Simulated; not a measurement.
# Cs2Tm2Zn2Au6, PBE: a self-consistent calculation at fixed positions

Program: an electronic-structure code (development build), plane waves with its own PAW datasets. The cell is a known structure type with other elements put in, then strained and with its atoms displaced. It was generated, and needn't be a real material.

## Input

Lengths are in Å, energies in eV and positions fractional. Keys for the starting density, mixing and convergence are left out.

```yaml
crystal:
  lattice:
    - [4.039002, -0.033445, -0.010472]
    - [2.083788, -7.53776, -0.002863]
    - [0.02774, 0.00327, -10.420942]
  atoms:
    - { symbol: Cs, position: [0.728809, 0.499142, 0.745817] }
    - { symbol: Cs, position: [0.296676, 0.478555, 0.248594] }
    - { symbol: Tm, position: [0.01189, 0.008245, 0.017031] }
    - { symbol: Tm, position: [0.977137, 0.984857, 0.502688] }
    - { symbol: Zn, position: [0.41355, 0.086608, 0.748463] }
    - { symbol: Zn, position: [0.482839, 0.91804, 0.244201] }
    - { symbol: Au, position: [0.329967, 0.231317, 0.926793] }
    - { symbol: Au, position: [0.59213, 0.75921, 0.46482] }
    - { symbol: Au, position: [0.604911, 0.783442, 0.045353] }
    - { symbol: Au, position: [0.422253, 0.251078, 0.552375] }
    - { symbol: Au, position: [0.025213, 0.89954, 0.766037] }
    - { symbol: Au, position: [0.965683, 0.101432, 0.253833] }
kpoints:
  mp_grid: { grid: [5, 3, 2], shift: [0.5, 0.0, 0.0] }
magnetization:
  spin_polarized: false
scf:
  occupations: { method: fermi_dirac }
  lower_state_search: "off"
hamiltonian:
  pseudopotentials: { kind: paw }
  xc: pbe
basis:
  ecutwfc: 420
```

## Result

- Free energy: -122697.9838 eV per cell, -10224.8320 eV per atom (its zero depends on the PAW datasets)
- Energy extrapolated to zero smearing: -122697.5648 eV per cell
- Valence electrons: 202
- k-points at the start of the run: 16
- Spin: not polarised

Electrons near each atom are the smooth valence density's integral over a sphere (radii in Å: Cs 1.40, Tm 1.40, Zn 1.40, Au 1.40). The spheres may overlap, only waves up to 11 Å⁻¹ are summed, and the values aren't ionic charges.

| Atom | Electrons |
|---|---|
| Cs 1 | 6.72 |
| Cs 2 | 6.70 |
| Tm 3 | 21.27 |
| Tm 4 | 21.11 |
| Zn 5 | 12.00 |
| Zn 6 | 11.88 |
| Au 7 | 18.09 |
| Au 8 | 17.94 |
| Au 9 | 18.01 |
| Au 10 | 17.92 |
| Au 11 | 17.96 |
| Au 12 | 18.15 |

Long-wave Fourier components of the smooth valence density, as its integral over the cell times exp(-iG·r), in electrons:

| h k l | d, Å | Re | Im |
|---|---|---|---|
| 0 0 1 | 10.421 | 0.22 | 2.80 |
| 0 1 0 | 7.520 | 82.1 | -0.76 |
| 0 1 -1 | 6.100 | -5.54 | 1.26 |
| 0 1 1 | 6.096 | 16.9 | -3.59 |
| 0 0 2 | 5.210 | 24.9 | -1.13 |
| 0 1 -2 | 4.284 | 7.39 | 8.87 |
| 0 1 2 | 4.282 | 13.2 | 5.04 |
| 1 1 0 | 3.917 | 5.82 | -5.65 |
| 1 0 0 | 3.884 | 1.44 | -6.45 |
| 0 2 0 | 3.760 | 7.04 | 6.63 |
| 1 1 1 | 3.672 | -26.7 | -17.0 |
| 1 1 -1 | 3.660 | 13.8 | -3.56 |
| 1 0 1 | 3.646 | 18.9 | -9.00 |
| 1 0 -1 | 3.633 | -4.66 | -7.32 |

This state isn't known to be the ground state.
